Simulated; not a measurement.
# Co3S2Sn2YH2, PBE: a self-consistent calculation at fixed positions

Program: an electronic-structure code (development build), plane waves with its own PAW datasets. The cell is a stack of two films. It was generated, and needn't be a real material.

## Input

Lengths are in Å, energies in eV and positions fractional. Keys for the starting density, mixing and convergence are left out.

```yaml
crystal:
  lattice:
    - [4.474575, -0.030823, 0.022596]
    - [-2.210587, -3.85295, 0.022641]
    - [0.041767, -0.072425, 8.244472]
  atoms:
    - { symbol: Co, position: [0.59117, 0.528569, 0.435943] }
    - { symbol: Co, position: [0.092244, 0.543977, 0.441853] }
    - { symbol: Co, position: [0.397454, 0.675926, 0.084385] }
    - { symbol: S, position: [0.950047, 0.770884, 0.651182] }
    - { symbol: S, position: [0.184656, 0.241028, 0.228809] }
    - { symbol: Sn, position: [0.914245, 0.698319, 0.087475] }
    - { symbol: Sn, position: [0.59535, 0.040578, 0.46235] }
    - { symbol: "Y", position: [0.791674, 0.169982, 0.858172] }
    - { symbol: H, position: [0.481065, 0.519618, 0.929039] }
    - { symbol: H, position: [0.135274, 0.823009, 0.806538] }
kpoints:
  mp_grid: { grid: [5, 5, 3], shift: [0.0, 0.5, 0.5] }
magnetization:
  spin_polarized: false
scf:
  occupations: { method: gaussian, width: 0.0623 }
  lower_state_search: "off"
hamiltonian:
  pseudopotentials: { kind: paw }
  xc: pbe
basis:
  ecutwfc: 420
```

## Result

- Free energy: -33106.4097 eV per cell, -3310.6410 eV per atom (its zero depends on the PAW datasets)
- Energy extrapolated to zero smearing: -33106.4029 eV per cell
- Valence electrons: 104
- k-points at the start of the run: 38
- Spin: not polarised

Electrons near each atom are the smooth valence density's integral over a sphere (radii in Å: Co 1.39, S 1.32, Sn 1.40, Y 1.40, H 0.66). The spheres may overlap, only waves up to 11 Å⁻¹ are summed, and the values aren't ionic charges.

| Atom | Electrons |
|---|---|
| Co 1 | 17.57 |
| Co 2 | 17.53 |
| Co 3 | 17.67 |
| S 4 | 5.64 |
| S 5 | 5.65 |
| Sn 6 | 12.77 |
| Sn 7 | 12.94 |
| Y 8 | 8.92 |
| H 9 | 0.67 |
| H 10 | 0.69 |

Long-wave Fourier components of the smooth valence density, as its integral over the cell times exp(-iG·r), in electrons:

| h k l | d, Å | Re | Im |
|---|---|---|---|
| 0 0 1 | 8.243 | -12.8 | -22.3 |
| 0 0 2 | 4.122 | 35.1 | 6.30 |
| 1 0 0 | 3.896 | -4.68 | 5.67 |
| 0 1 0 | 3.868 | -24.0 | 20.7 |
| 1 -1 0 | 3.850 | -9.47 | 8.57 |
| 1 0 1 | 3.546 | -4.55 | 0.78 |
| 0 1 1 | 3.525 | 19.3 | 24.0 |
| 1 0 -1 | 3.499 | 11.5 | -11.6 |
| 1 -1 -1 | 3.489 | 2.90 | 9.60 |
| 1 -1 1 | 3.488 | 8.70 | 3.15 |
| 0 1 -1 | 3.478 | -0.87 | -5.60 |
| 1 0 2 | 2.856 | -19.2 | 0.51 |
| 0 1 2 | 2.845 | 2.80 | 8.57 |
| 1 -1 -2 | 2.814 | -7.71 | 11.3 |

This state isn't known to be the ground state.
